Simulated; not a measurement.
# Cs2InNaF6, PBE: a self-consistent calculation at fixed positions

Program: an electronic-structure code (development build), plane waves with its own PAW datasets. The cell is strained, with displaced atoms. It was generated, and needn't be a real material.

## Input

Lengths are in Å, energies in eV and positions fractional. Keys for the starting density, mixing and convergence are left out.

```yaml
crystal:
  lattice:
    - [0.039333, 4.437599, 4.658137]
    - [4.481255, 0.045125, 4.652346]
    - [4.470139, 4.420692, 0.056241]
  atoms:
    - { symbol: Cs, position: [0.243506, 0.253488, 0.246254] }
    - { symbol: Cs, position: [0.748856, 0.770633, 0.720994] }
    - { symbol: In, position: [0.972581, 0.995499, 0.997209] }
    - { symbol: Na, position: [0.482474, 0.509148, 0.496522] }
    - { symbol: F, position: [0.766353, 0.215841, 0.239094] }
    - { symbol: F, position: [0.211861, 0.788912, 0.230343] }
    - { symbol: F, position: [0.208946, 0.771248, 0.779291] }
    - { symbol: F, position: [0.759478, 0.230416, 0.766248] }
    - { symbol: F, position: [0.227953, 0.214127, 0.769266] }
    - { symbol: F, position: [0.771472, 0.768962, 0.248034] }
kpoints:
  mp_grid: { grid: [4, 4, 4], shift: [0.5, 0.5, 0.0] }
magnetization:
  spin_polarized: false
scf:
  occupations: { method: fermi_dirac }
  lower_state_search: "off"
hamiltonian:
  pseudopotentials: { kind: paw }
  xc: pbe
basis:
  ecutwfc: 420
```

## Result

- Free energy: -23286.0775 eV per cell, -2328.6078 eV per atom (its zero depends on the PAW datasets)
- Energy extrapolated to zero smearing: -23286.0775 eV per cell
- Valence electrons: 82
- k-points at the start of the run: 32
- Spin: not polarised

Electrons near each atom are the smooth valence density's integral over a sphere (radii in Å: Cs 1.40, In 1.40, Na 1.40, F 0.96). The spheres may overlap, only waves up to 11 Å⁻¹ are summed, and the values aren't ionic charges.

| Atom | Electrons |
|---|---|
| Cs 1 | 6.71 |
| Cs 2 | 6.71 |
| In 3 | 11.99 |
| Na 4 | 8.23 |
| F 5 | 6.71 |
| F 6 | 6.71 |
| F 7 | 6.74 |
| F 8 | 6.74 |
| F 9 | 6.69 |
| F 10 | 6.74 |

Long-wave Fourier components of the smooth valence density, as its integral over the cell times exp(-iG·r), in electrons:

| h k l | d, Å | Re | Im |
|---|---|---|---|
| 1 1 1 | 5.242 | 8.15 | 1.67 |
| 1 0 0 | 5.182 | 8.66 | 1.21 |
| 0 1 0 | 5.173 | 10.0 | 0.73 |
| 0 0 1 | 5.158 | 5.51 | -0.22 |
| 1 1 0 | 4.627 | 19.7 | 4.12 |
| 0 1 1 | 4.456 | 19.8 | -0.56 |
| 1 0 1 | 4.406 | 19.7 | -0.19 |
| 1 2 1 | 3.227 | 11.4 | -0.04 |
| 2 1 1 | 3.213 | 10.4 | 4.87 |
| 1 0 -1 | 3.192 | 10.7 | 0.09 |
| 0 1 -1 | 3.169 | 10.5 | -0.91 |
| 1 1 2 | 3.143 | 9.79 | 2.27 |
| 1 -1 0 | 3.123 | 10.9 | 0.30 |
| 2 2 1 | 2.788 | -3.56 | 2.00 |

This state isn't known to be the ground state.
